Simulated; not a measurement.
# Pt3ZnCr3Gd, r2SCAN +U: a self-consistent calculation at fixed positions

Program: an electronic-structure code (development build), plane waves with its own PAW datasets. The cell is a stack of two films. It was generated, and needn't be a real material.

## Input

Lengths are in Å, energies in eV and positions fractional. Keys for the starting density, mixing and convergence are left out.

```yaml
crystal:
  lattice:
    - [3.898561, 0.000738, 0.062552]
    - [0.000738, 3.980085, -0.086166]
    - [0.133491, -0.183885, 7.961999]
  atoms:
    - { symbol: Pt, position: [0.519501, 0.848615, 0.343968] }
    - { symbol: Pt, position: [0.948836, 0.856034, 0.1264] }
    - { symbol: Pt, position: [0.480196, 0.391496, 0.139197] }
    - { symbol: Zn, position: [0.990443, 0.431368, 0.350126] }
    - { symbol: Cr, position: [0.822368, 0.541829, 0.602436], spin: 3.0 }
    - { symbol: Cr, position: [0.311388, 0.005361, 0.60208], spin: -3.0 }
    - { symbol: Cr, position: [0.276589, 0.564143, 0.840899], spin: 3.0 }
    - { symbol: Gd, position: [0.783936, 0.076073, 0.811413], spin: -7.0 }
kpoints:
  mp_grid: { grid: [5, 5, 3], shift: [0.0, 0.0, 0.0] }
magnetization:
  spin_polarized: true
scf:
  occupations: { method: fermi_dirac }
hamiltonian:
  pseudopotentials: { kind: paw }
  xc: r2scan
  hubbard:
    projectors: all-electron-ortho-atomic
    sites:
      - { species: Cr, l: d, u_eff: 2.61 }
      - { species: Gd, l: f, u_eff: 6.35 }
basis:
  ecutwfc: 500
```

## Result

- Free energy: -60421.5309 eV per cell, -7552.6914 eV per atom (its zero depends on the PAW datasets)
- Energy extrapolated to zero smearing: -60421.4854 eV per cell
- Valence electrons: 126
- k-points at the start of the run: 38
- Spin: collinear
- Total spin moment of the cell: about -2.8 μB

Electrons near each atom are the smooth valence density's integral over a sphere (radii in Å: Pt 1.40, Zn 1.40, Cr 1.40, Gd 1.40). The spheres may overlap, only waves up to 11 Å⁻¹ are summed, and the values aren't ionic charges. The spin moments are the program's own, from other spheres that don't overlap.

| Atom | Electrons | Spin moment, μB |
|---|---|---|
| Pt 1 | 17.59 | 0.07 |
| Pt 2 | 17.30 | 0.07 |
| Pt 3 | 17.32 | 0.04 |
| Zn 4 | 11.89 | 0.04 |
| Cr 5 | 13.74 | 3.28 |
| Cr 6 | 13.81 | -3.23 |
| Cr 7 | 13.47 | 3.74 |
| Gd 8 | 16.28 | -7.07 |

Long-wave Fourier components of the smooth valence density, as its integral over the cell times exp(-iG·r), in electrons:

| h k l | d, Å | Re | Im |
|---|---|---|---|
| 0 0 1 | 7.953 | -1.25 | -5.76 |
| 0 1 0 | 3.977 | -1.49 | 9.90 |
| 0 0 2 | 3.977 | -18.2 | -7.23 |
| 1 0 0 | 3.897 | -2.60 | 6.05 |
| 0 1 -1 | 3.623 | -8.02 | -8.05 |
| 1 0 1 | 3.546 | 2.75 | 4.86 |
| 0 1 1 | 3.495 | 5.02 | 1.24 |
| 1 0 -1 | 3.455 | -0.10 | -5.40 |
| 0 1 -2 | 2.877 | -0.44 | 2.98 |
| 1 0 2 | 2.830 | 3.73 | -5.57 |
| 1 1 0 | 2.785 | -2.09 | 5.67 |
| 1 -1 0 | 2.781 | -4.72 | 1.75 |
| 0 1 2 | 2.751 | -2.14 | -0.56 |
| 1 0 -2 | 2.739 | 0.65 | -1.72 |

This state isn't known to be the ground state.
